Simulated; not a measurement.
# B2I2O2, PBE: a self-consistent calculation at fixed positions

Program: an electronic-structure code (development build), plane waves with its own PAW datasets. The cell is a known structure type with other elements put in, at an estimated volume, with no exact symmetry. It was generated, and needn't be a real material.

## Input

Lengths are in Å, energies in eV and positions fractional. Keys for the starting density, mixing and convergence are left out.

```yaml
crystal:
  lattice:
    - [3.40407411, -0.00039696, -0.00053292]
    - [-0.00039696, 3.39320733, -0.00426831]
    - [-0.00126829, -0.01016416, 8.0995449]
  atoms:
    - { symbol: B, position: [0.744598, 0.725994, 0.38286] }
    - { symbol: B, position: [0.279699, 0.253559, 0.618547] }
    - { symbol: I, position: [0.246204, 0.264528, 0.17277] }
    - { symbol: I, position: [0.779099, 0.741082, 0.830406] }
    - { symbol: O, position: [0.736401, 0.250677, 0.514874] }
    - { symbol: O, position: [0.227794, 0.775092, 0.487708] }
kpoints:
  mp_grid: { grid: [5, 5, 3], shift: [0.0, 0.5, 0.5] }
magnetization:
  spin_polarized: false
scf:
  occupations: { method: cold, width: 0.045 }
  lower_state_search: "off"
hamiltonian:
  pseudopotentials: { kind: paw }
  xc: pbe
basis:
  ecutwfc: 420
```

## Result

- Free energy: -16463.8768 eV per cell, -2743.9795 eV per atom (its zero depends on the PAW datasets)
- Energy extrapolated to zero smearing: -16463.8768 eV per cell
- Valence electrons: 52
- k-points at the start of the run: 38
- Spin: not polarised

Electrons near each atom are the smooth valence density's integral over a sphere (radii in Å: B 1.15, I 1.40, O 0.95). The spheres may overlap, only waves up to 11 Å⁻¹ are summed, and the values aren't ionic charges.

| Atom | Electrons |
|---|---|
| B 1 | 2.19 |
| B 2 | 2.24 |
| I 3 | 14.97 |
| I 4 | 14.97 |
| O 5 | 5.56 |
| O 6 | 5.54 |

Long-wave Fourier components of the smooth valence density, as its integral over the cell times exp(-iG·r), in electrons:

| h k l | d, Å | Re | Im |
|---|---|---|---|
| 0 0 1 | 8.100 | -0.47 | -0.04 |
| 0 0 2 | 4.050 | -3.38 | 0.11 |
| 1 0 0 | 3.404 | 2.23 | -0.13 |
| 0 1 0 | 3.393 | -1.17 | -0.05 |
| 1 0 -1 | 3.139 | 18.3 | -1.19 |
| 1 0 1 | 3.138 | -16.4 | 1.30 |
| 0 1 -1 | 3.132 | 14.6 | -0.12 |
| 0 1 1 | 3.127 | -17.1 | 0.63 |
| 0 0 3 | 2.700 | -24.8 | 0.72 |
| 1 0 -2 | 2.606 | 14.1 | -1.05 |
| 1 0 2 | 2.605 | -15.7 | 1.83 |
| 0 1 -2 | 2.604 | 18.9 | 0.01 |
| 0 1 2 | 2.598 | -16.3 | 0.51 |
| 1 -1 0 | 2.404 | 10.1 | -2.60 |

This state isn't known to be the ground state.
